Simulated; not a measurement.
# Fe2Ge2Pr, a composed functional: a self-consistent calculation at fixed positions

Program: an electronic-structure code (development build), plane waves with its own PAW datasets. The cell matches entry 1541198 of the Crystallography Open Database, at 0.992 times its volume per atom.

## Input

Lengths are in Å, energies in eV and positions fractional. Keys for the starting density, mixing and convergence are left out.

```yaml
crystal:
  lattice:
    - [0.0, 4.057842, 0.0]
    - [4.057842, 0.0, 0.0]
    - [2.028921, 2.028921, -5.223138]
  atoms:
    - { symbol: Fe, position: [0.75, 0.25, 0.5] }
    - { symbol: Fe, position: [0.25, 0.75, 0.5] }
    - { symbol: Ge, position: [0.372, 0.372, 0.256] }
    - { symbol: Ge, position: [0.628, 0.628, 0.744] }
    - { symbol: Pr, position: [0.0, 0.0, 0.0] }
kpoints:
  mp_grid: { grid: [3, 3, 2], shift: [0, 0, 0] }
magnetization:
  spin_polarized: false
scf:
  occupations: { method: fermi_dirac, width: 0.0171 }
hamiltonian:
  pseudopotentials: { kind: paw }
  xc: { exchange: pbe, correlation: pbe, exx: { coeff: 0.257 } }
basis:
  ecutwfc: 420
```

## Result

The hybrid ran on the mesh above. Its free energy and density were then corrected to a 5×5×4 mesh, by adding the change that a PBE run showed between the two meshes.

- Free energy: -24484.1521 eV per cell, -4896.8304 eV per atom (its zero depends on the PAW datasets)
- Valence electrons: 73
- Spin: not polarised

Electrons near each atom are the smooth valence density's integral over a sphere (radii in Å: Fe 1.40, Ge 1.40, Pr 1.40). The spheres may overlap, only waves up to 11 Å⁻¹ are summed, and the values aren't ionic charges.

| Atom | Electrons |
|---|---|
| Fe 1 | 15.85 |
| Fe 2 | 15.85 |
| Ge 3 | 13.31 |
| Ge 4 | 13.31 |
| Pr 5 | 10.41 |

Long-wave Fourier components of the smooth valence density, as its integral over the cell times exp(-iG·r), in electrons:

| h k l | d, Å | Re | Im |
|---|---|---|---|
| 0 0 1 | 5.223 | -20.0 | 0.00 |
| 0 1 0 | 3.783 | -7.73 | 0.00 |
| 0 1 1 | 3.783 | -7.75 | 0.00 |
| 1 0 0 | 3.783 | -7.73 | 0.00 |
| 1 0 1 | 3.783 | -7.75 | 0.00 |
| 1 1 1 | 2.869 | 1.64 | 0.00 |
| 1 -1 0 | 2.869 | 1.71 | 0.00 |
| 0 1 2 | 2.643 | 17.9 | 0.00 |
| 0 1 -1 | 2.643 | 17.8 | 0.00 |
| 1 0 2 | 2.643 | 17.8 | 0.00 |
| 1 0 -1 | 2.643 | 17.8 | 0.00 |
| 0 0 2 | 2.612 | 7.54 | 0.00 |
| 1 1 0 | 2.515 | 23.9 | 0.00 |
| 1 1 2 | 2.515 | 23.9 | 0.00 |

A later search on this cell and these settings reached a lower state, so the state above isn't the ground state.
